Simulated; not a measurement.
# H2Gd, r2SCAN: a self-consistent calculation at fixed positions

Program: an electronic-structure code (development build), plane waves with its own PAW datasets. The cell is a known structure type with other elements put in, at an estimated volume. It was generated, and needn't be a real material.

## Input

Lengths are in Å, energies in eV and positions fractional. Keys for the starting density, mixing and convergence are left out.

```yaml
crystal:
  lattice:
    - [1.679249, 2.908541, 0.0]
    - [-1.679249, 2.908541, 0.0]
    - [0.0, 0.0, 3.987647]
  atoms:
    - { symbol: H, position: [0.3333, 0.3334, 0.5] }
    - { symbol: H, position: [0.6666, 0.6667, 0.5] }
    - { symbol: Gd, position: [0.0, 0.0, 0.0] }
kpoints:
  mp_grid: { grid: [6, 6, 5], shift: [0.0, 0.0, 0.5] }
magnetization:
  spin_polarized: false
scf:
  occupations: { method: fermi_dirac }
  lower_state_search: standard
hamiltonian:
  pseudopotentials: { kind: paw }
  xc: r2scan
basis:
  ecutwfc: 500
```

## Result

- Free energy: -9369.8969 eV per cell, -3123.2990 eV per atom (its zero depends on the PAW datasets)
- Energy extrapolated to zero smearing: -9369.8578 eV per cell
- Valence electrons: 20
- k-points at the start of the run: 92 (the crystal's symmetry wasn't imposed)
- Spin: not polarised

Electrons near each atom are the smooth valence density's integral over a sphere (radii in Å: H 0.66, Gd 1.40). The spheres may overlap, only waves up to 11 Å⁻¹ are summed, and the values aren't ionic charges.

| Atom | Electrons |
|---|---|
| H 1 | 0.56 |
| H 2 | 0.56 |
| Gd 3 | 15.89 |

Long-wave Fourier components of the smooth valence density, as the integral over the cell of the density times exp(-iG·r), in electrons:

| h k l | d, Å | Re | Im |
|---|---|---|---|
| 0 0 1 | 3.988 | 11.3 | 0.00 |
| 0 1 0 | 2.909 | 9.53 | 0.00 |
| 1 0 0 | 2.909 | 9.53 | 0.00 |
| 1 1 0 | 2.909 | 9.51 | 0.00 |
| 0 1 1 | 2.350 | 8.86 | 0.00 |
| 0 1 -1 | 2.350 | 8.87 | 0.00 |
| 1 0 1 | 2.350 | 8.87 | 0.00 |
| 1 0 -1 | 2.350 | 8.86 | 0.00 |
| 1 1 1 | 2.350 | 8.86 | 0.00 |
| 1 1 -1 | 2.350 | 8.86 | 0.00 |
| 0 0 2 | 1.994 | 7.53 | 0.00 |
| 1 -1 0 | 1.679 | 5.41 | 0.00 |
| 1 2 0 | 1.679 | 5.42 | 0.00 |
| 2 1 0 | 1.679 | 5.42 | 0.00 |

This state isn't known to be the ground state. Spin polarisation was switched off, and a magnetic state may lie much lower.
